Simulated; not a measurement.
# Cl8Na6Mn, PBE: a self-consistent calculation at fixed positions

Program: an electronic-structure code (development build), plane waves with its own PAW datasets. The cell is a slab in vacuum. It was generated, and needn't be a real material.

## Input

Lengths are in Å, energies in eV and positions fractional. Keys for the starting density, mixing and convergence are left out.

```yaml
crystal:
  lattice:
    - [7.778491, 0.0, 0.0]
    - [-3.86761, 6.730212, 0.0]
    - [0.0, 0.0, 18.360319]
  atoms:
    - { symbol: Cl, position: [0.779639, 0.341497, 0.045337] }
    - { symbol: Cl, position: [0.047259, 0.991613, 0.228115] }
    - { symbol: Na, position: [0.373154, 0.097864, 0.132792] }
    - { symbol: Na, position: [0.861497, 0.606903, 0.140196] }
    - { symbol: Na, position: [0.747277, 0.804898, 0.298241] }
    - { symbol: Na, position: [0.206079, 0.28465, 0.332013] }
    - { symbol: Na, position: [0.893189, 0.126741, 0.128747] }
    - { symbol: Na, position: [0.252759, 0.818129, 0.313159] }
    - { symbol: Cl, position: [0.015552, 0.457413, 0.233986] }
    - { symbol: Cl, position: [0.149041, 0.238967, 0.029855] }
    - { symbol: Cl, position: [0.732685, 0.819797, 0.026811] }
    - { symbol: Cl, position: [0.588092, 0.018933, 0.225181] }
    - { symbol: Cl, position: [0.196851, 0.816254, 0.033194] }
    - { symbol: Cl, position: [0.574718, 0.469921, 0.222316] }
    - { symbol: Mn, position: [0.721929, 0.299193, 0.312761] }
kpoints:
  mp_grid: { grid: [3, 3, 1], shift: [0.5, 0.0, 0.0] }
magnetization:
  spin_polarized: false
scf:
  occupations: { method: fermi_dirac }
  lower_state_search: "off"
hamiltonian:
  pseudopotentials: { kind: paw }
  xc: pbe
basis:
  ecutwfc: 420
```

## Result

- Free energy: -21462.8472 eV per cell, -1430.8565 eV per atom (its zero depends on the PAW datasets)
- Energy extrapolated to zero smearing: -21462.3909 eV per cell
- Valence electrons: 125
- k-points at the start of the run: 5
- Spin: not polarised

Electrons near each atom are the smooth valence density's integral over a sphere (radii in Å: Cl 1.28, Na 1.40, Mn 1.40). The spheres may overlap, only waves up to 11 Å⁻¹ are summed, and the values aren't ionic charges.

| Atom | Electrons |
|---|---|
| Cl 1 | 6.11 |
| Cl 2 | 6.26 |
| Na 3 | 8.24 |
| Na 4 | 8.38 |
| Na 5 | 8.33 |
| Na 6 | 8.15 |
| Na 7 | 8.37 |
| Na 8 | 8.17 |
| Cl 9 | 6.21 |
| Cl 10 | 6.01 |
| Cl 11 | 5.99 |
| Cl 12 | 6.22 |
| Cl 13 | 6.03 |
| Cl 14 | 6.21 |
| Mn 15 | 13.93 |

Long-wave Fourier components of the smooth valence density, as its integral over the cell times exp(-iG·r), in electrons:

| h k l | d, Å | Re | Im |
|---|---|---|---|
| 0 0 1 | 18.360 | 32.9 | -90.6 |
| 0 0 2 | 9.180 | -31.4 | -15.3 |
| 1 0 0 | 6.744 | 13.0 | 16.3 |
| 0 1 0 | 6.730 | 8.67 | -14.8 |
| 1 -1 0 | 6.725 | -5.99 | -12.2 |
| 1 0 1 | 6.331 | 23.6 | -1.73 |
| 1 0 -1 | 6.331 | -4.70 | 11.3 |
| 0 1 1 | 6.319 | -5.28 | -5.32 |
| 0 1 -1 | 6.319 | 19.1 | 4.35 |
| 1 -1 1 | 6.315 | -8.63 | 2.13 |
| 1 -1 -1 | 6.315 | 12.4 | -10.6 |
| 0 0 3 | 6.120 | 23.9 | 7.19 |
| 1 0 2 | 5.435 | 9.56 | -16.7 |
| 1 0 -2 | 5.435 | -2.14 | -1.75 |

This state isn't known to be the ground state.
